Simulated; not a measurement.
# Pt3Lu, r2SCAN: a self-consistent calculation at fixed positions

Program: an electronic-structure code (development build), plane waves with its own PAW datasets. The cell is strained, with displaced atoms. It was generated, and needn't be a real material.

## Input

Lengths are in Å, energies in eV and positions fractional. Keys for the starting density, mixing and convergence are left out.

```yaml
crystal:
  lattice:
    - [4.072757, 0.140638, -0.046631]
    - [0.140638, 3.979176, 0.12091]
    - [-0.046631, 0.12091, 4.067368]
  atoms:
    - { symbol: Pt, position: [0.975396, 0.481397, 0.47833] }
    - { symbol: Pt, position: [0.529469, 0.038047, 0.493171] }
    - { symbol: Pt, position: [0.509762, 0.508287, 0.990667] }
    - { symbol: Lu, position: [0.009253, 0.995877, 0.991124] }
kpoints:
  mp_grid: { grid: [5, 5, 5], shift: [0.5, 0.5, 0.0] }
magnetization:
  spin_polarized: false
scf:
  occupations: { method: fermi_dirac }
  lower_state_search: "off"
hamiltonian:
  pseudopotentials: { kind: paw }
  xc: r2scan
basis:
  ecutwfc: 500
```

## Result

- Free energy: -52358.0382 eV per cell, -13089.5095 eV per atom (its zero depends on the PAW datasets)
- Energy extrapolated to zero smearing: -52357.9887 eV per cell
- Valence electrons: 79
- k-points at the start of the run: 63
- Spin: not polarised

Electrons near each atom are the smooth valence density's integral over a sphere (radii in Å: Pt 1.40, Lu 1.40). The spheres may overlap, only waves up to 11 Å⁻¹ are summed, and the values aren't ionic charges.

| Atom | Electrons |
|---|---|
| Pt 1 | 17.18 |
| Pt 2 | 17.16 |
| Pt 3 | 17.15 |
| Lu 4 | 23.19 |

Long-wave Fourier components of the smooth valence density, as its integral over the cell times exp(-iG·r), in electrons:

| h k l | d, Å | Re | Im |
|---|---|---|---|
| 1 0 0 | 4.064 | 6.45 | 4.25 |
| 0 0 1 | 4.061 | 6.48 | -0.51 |
| 0 1 0 | 3.966 | 6.10 | -3.50 |
| 1 1 0 | 2.945 | 7.60 | -0.22 |
| 0 1 1 | 2.929 | 6.13 | 6.06 |
| 1 0 -1 | 2.911 | 6.02 | -3.22 |
| 1 0 1 | 2.836 | 6.63 | -4.42 |
| 0 1 -1 | 2.754 | 6.75 | 3.20 |
| 1 -1 0 | 2.743 | 6.26 | -2.32 |
| 1 1 1 | 2.415 | 39.0 | 0.09 |
| 1 1 -1 | 2.354 | 38.1 | -5.29 |
| 1 -1 -1 | 2.339 | 38.7 | -3.29 |
| 1 -1 1 | 2.212 | 36.2 | 2.00 |
| 2 0 0 | 2.032 | 31.5 | -2.65 |

This state isn't known to be the ground state.
